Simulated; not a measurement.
# Ta2Pr2Cd2Te6, r2SCAN: a self-consistent calculation at fixed positions

Program: an electronic-structure code (development build), plane waves with its own PAW datasets. The cell is a known structure type with other elements put in, at an estimated volume. It was generated, and needn't be a real material.

## Input

Lengths are in Å, energies in eV and positions fractional. Keys for the starting density, mixing and convergence are left out.

```yaml
crystal:
  lattice:
    - [4.342863, 0.0, 0.0]
    - [2.171432, -7.926624, 0.0]
    - [0.0, 0.0, -11.365748]
  atoms:
    - { symbol: Ta, position: [0.2537, 0.4926, 0.75] }
    - { symbol: Ta, position: [0.7463, 0.5074, 0.25] }
    - { symbol: Pr, position: [0.0, 0.0, 0.5] }
    - { symbol: Pr, position: [0.0, 0.0, 0.0] }
    - { symbol: Cd, position: [0.46077, 0.07846, 0.25] }
    - { symbol: Cd, position: [0.53923, 0.92154, 0.75] }
    - { symbol: Te, position: [0.0647, 0.8706, 0.25] }
    - { symbol: Te, position: [0.9353, 0.1294, 0.75] }
    - { symbol: Te, position: [0.37325, 0.2535, 0.44784] }
    - { symbol: Te, position: [0.62675, 0.7465, 0.94784] }
    - { symbol: Te, position: [0.62675, 0.7465, 0.55216] }
    - { symbol: Te, position: [0.37325, 0.2535, 0.05216] }
kpoints:
  mp_grid: { grid: [4, 3, 2], shift: [0.5, 0.0, 0.5] }
magnetization:
  spin_polarized: false
scf:
  occupations: { method: fermi_dirac }
  lower_state_search: standard
hamiltonian:
  pseudopotentials: { kind: paw }
  xc: r2scan
basis:
  ecutwfc: 500
```

## Result

- Free energy: -92284.0698 eV per cell, -7690.3392 eV per atom (its zero depends on the PAW datasets)
- Energy extrapolated to zero smearing: -92283.5488 eV per cell
- Valence electrons: 188
- k-points at the start of the run: 6
- Spin: not polarised

Electrons near each atom are the smooth valence density's integral over a sphere (radii in Å: Ta 1.40, Pr 1.40, Cd 1.40, Te 1.40). The spheres may overlap, only waves up to 11 Å⁻¹ are summed, and the values aren't ionic charges.

| Atom | Electrons |
|---|---|
| Ta 1 | 10.56 |
| Ta 2 | 10.56 |
| Pr 3 | 10.51 |
| Pr 4 | 10.51 |
| Cd 5 | 18.97 |
| Cd 6 | 18.97 |
| Te 7 | 14.27 |
| Te 8 | 14.27 |
| Te 9 | 14.21 |
| Te 10 | 14.21 |
| Te 11 | 14.21 |
| Te 12 | 14.21 |

Long-wave Fourier components of the smooth valence density, as its integral over the cell times exp(-iG·r), in electrons:

| h k l | d, Å | Re | Im |
|---|---|---|---|
| 0 1 0 | 7.927 | 51.1 | 0.00 |
| 0 1 1 | 6.502 | -13.8 | 0.00 |
| 0 1 -1 | 6.502 | 13.8 | 0.00 |
| 0 0 2 | 5.683 | -20.1 | 0.00 |
| 0 1 2 | 4.619 | -11.4 | 0.00 |
| 0 1 -2 | 4.619 | -11.4 | 0.00 |
| 1 0 0 | 4.189 | -26.7 | 0.00 |
| 1 1 0 | 4.189 | -26.7 | 0.00 |
| 0 2 0 | 3.963 | 1.98 | 0.00 |
| 1 0 1 | 3.930 | -10.6 | 0.00 |
| 1 0 -1 | 3.930 | 10.6 | 0.00 |
| 1 1 1 | 3.930 | 10.6 | 0.00 |
| 1 1 -1 | 3.930 | -10.6 | 0.00 |
| 0 2 1 | 3.742 | -4.02 | 0.00 |

This state isn't known to be the ground state.
